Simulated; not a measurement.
# I2Ge2Se4Mn2, r2SCAN: a self-consistent calculation at fixed positions

Program: an electronic-structure code (development build), plane waves with its own PAW datasets. The cell is disordered. It was generated, and needn't be a real material.

## Input

Lengths are in Å, energies in eV and positions fractional. Keys for the starting density, mixing and convergence are left out.

```yaml
crystal:
  lattice:
    - [5.702411, -0.865331, 1.077066]
    - [0.079874, 6.872169, -0.661061]
    - [-0.444085, 0.891069, 6.639064]
  atoms:
    - { symbol: I, position: [0.740606, 0.774795, 0.442322] }
    - { symbol: I, position: [0.56407, 0.952229, 0.050615] }
    - { symbol: Ge, position: [0.024897, 0.531887, 0.679976] }
    - { symbol: Ge, position: [0.522561, 0.418804, 0.928615] }
    - { symbol: Se, position: [0.084875, 0.003212, 0.838594] }
    - { symbol: Se, position: [0.457835, 0.380671, 0.366635] }
    - { symbol: Se, position: [0.717088, 0.162662, 0.643824] }
    - { symbol: Se, position: [0.260949, 0.890829, 0.44856] }
    - { symbol: Mn, position: [0.997877, 0.184971, 0.237613] }
    - { symbol: Mn, position: [0.099978, 0.64012, 0.108122] }
kpoints:
  mp_grid: { grid: [3, 3, 3], shift: [0.5, 0.0, 0.0] }
magnetization:
  spin_polarized: false
scf:
  occupations: { method: gaussian, width: 0.0477 }
  lower_state_search: "off"
hamiltonian:
  pseudopotentials: { kind: paw }
  xc: r2scan
basis:
  ecutwfc: 500
```

## Result

- Free energy: -53369.7047 eV per cell, -5336.9705 eV per atom (its zero depends on the PAW datasets)
- Energy extrapolated to zero smearing: -53369.6977 eV per cell
- Valence electrons: 156
- k-points at the start of the run: 14
- Spin: not polarised

Electrons near each atom are the smooth valence density's integral over a sphere (radii in Å: I 1.40, Ge 1.40, Se 1.40, Mn 1.40). The spheres may overlap, only waves up to 11 Å⁻¹ are summed, and the values aren't ionic charges.

| Atom | Electrons |
|---|---|
| I 1 | 15.01 |
| I 2 | 15.02 |
| Ge 3 | 12.38 |
| Ge 4 | 12.33 |
| Se 5 | 14.73 |
| Se 6 | 14.73 |
| Se 7 | 14.76 |
| Se 8 | 14.76 |
| Mn 9 | 13.72 |
| Mn 10 | 13.74 |

Long-wave Fourier components of the smooth valence density, as its integral over the cell times exp(-iG·r), in electrons:

| h k l | d, Å | Re | Im |
|---|---|---|---|
| 0 1 0 | 6.814 | 12.8 | 0.10 |
| 0 0 1 | 6.672 | -6.96 | -6.91 |
| 1 0 0 | 5.766 | 4.59 | 0.94 |
| 0 1 1 | 4.897 | 5.67 | -1.46 |
| 1 -1 0 | 4.790 | -5.14 | -5.74 |
| 0 1 -1 | 4.647 | -6.37 | -4.51 |
| 1 0 1 | 4.608 | -8.40 | 0.56 |
| 1 0 -1 | 4.153 | 8.60 | -15.0 |
| 1 1 0 | 4.095 | 13.4 | 13.8 |
| 1 -1 1 | 3.986 | 8.08 | -5.75 |
| 1 -1 -1 | 3.802 | -12.4 | 14.6 |
| 1 1 1 | 3.667 | -2.33 | 11.5 |
| 0 2 0 | 3.407 | 13.2 | 7.72 |
| 1 1 -1 | 3.336 | 5.52 | -3.15 |

This state isn't known to be the ground state.
